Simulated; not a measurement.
# C2O4, LDA: a self-consistent calculation at fixed positions

Program: an electronic-structure code (development build), plane waves with its own PAW datasets. The cell is strained, with displaced atoms. It was generated, and needn't be a real material.

## Input

Lengths are in Å, energies in eV and positions fractional. Keys for the starting density, mixing and convergence are left out.

```yaml
crystal:
  lattice:
    - [3.502194, -0.058208, -0.000847]
    - [-0.058208, 3.404526, 0.090486]
    - [-0.000988, 0.105623, 3.9835]
  atoms:
    - { symbol: C, position: [0.003133, 0.00284, 0.995341] }
    - { symbol: C, position: [0.494942, 0.498329, 0.503335] }
    - { symbol: O, position: [0.225602, 0.231474, 0.003019] }
    - { symbol: O, position: [0.262639, 0.730627, 0.495669] }
    - { symbol: O, position: [0.769418, 0.765147, 0.996347] }
    - { symbol: O, position: [0.73349, 0.27526, 0.500256] }
kpoints:
  mp_grid: { grid: [5, 5, 5], shift: [0.0, 0.5, 0.0] }
magnetization:
  spin_polarized: false
scf:
  occupations: { method: gaussian, width: 0.1679 }
  lower_state_search: "off"
hamiltonian:
  pseudopotentials: { kind: paw }
  xc: lda
basis:
  ecutwfc: 420
```

## Result

- Free energy: -2702.3649 eV per cell, -450.3942 eV per atom (its zero depends on the PAW datasets)
- Energy extrapolated to zero smearing: -2702.3649 eV per cell
- Valence electrons: 32
- k-points at the start of the run: 63
- Spin: not polarised

Electrons near each atom are the smooth valence density's integral over a sphere (radii in Å: C 1.06, O 0.95). The spheres may overlap, only waves up to 11 Å⁻¹ are summed, and the values aren't ionic charges.

| Atom | Electrons |
|---|---|
| C 1 | 6.65 |
| C 2 | 6.17 |
| O 3 | 6.21 |
| O 4 | 6.07 |
| O 5 | 6.12 |
| O 6 | 6.07 |

Long-wave Fourier components of the smooth valence density, as its integral over the cell times exp(-iG·r), in electrons:

| h k l | d, Å | Re | Im |
|---|---|---|---|
| 0 0 1 | 3.979 | 0.03 | 0.02 |
| 1 0 0 | 3.501 | 0.44 | -0.09 |
| 0 1 0 | 3.400 | -0.31 | -0.01 |
| 0 1 1 | 2.655 | 5.51 | 0.00 |
| 1 0 1 | 2.630 | 5.09 | 0.06 |
| 1 0 -1 | 2.627 | 5.65 | 0.02 |
| 0 1 -1 | 2.520 | 5.30 | -0.06 |
| 1 -1 0 | 2.481 | 3.41 | -0.16 |
| 1 1 0 | 2.399 | 3.22 | -0.23 |
| 1 -1 -1 | 2.142 | 13.1 | 0.05 |
| 1 1 1 | 2.090 | -12.7 | -0.27 |
| 1 -1 1 | 2.070 | 12.6 | 0.34 |
| 1 1 -1 | 2.021 | -12.1 | -0.19 |
| 0 0 2 | 1.990 | 14.3 | 0.20 |

This state isn't known to be the ground state.
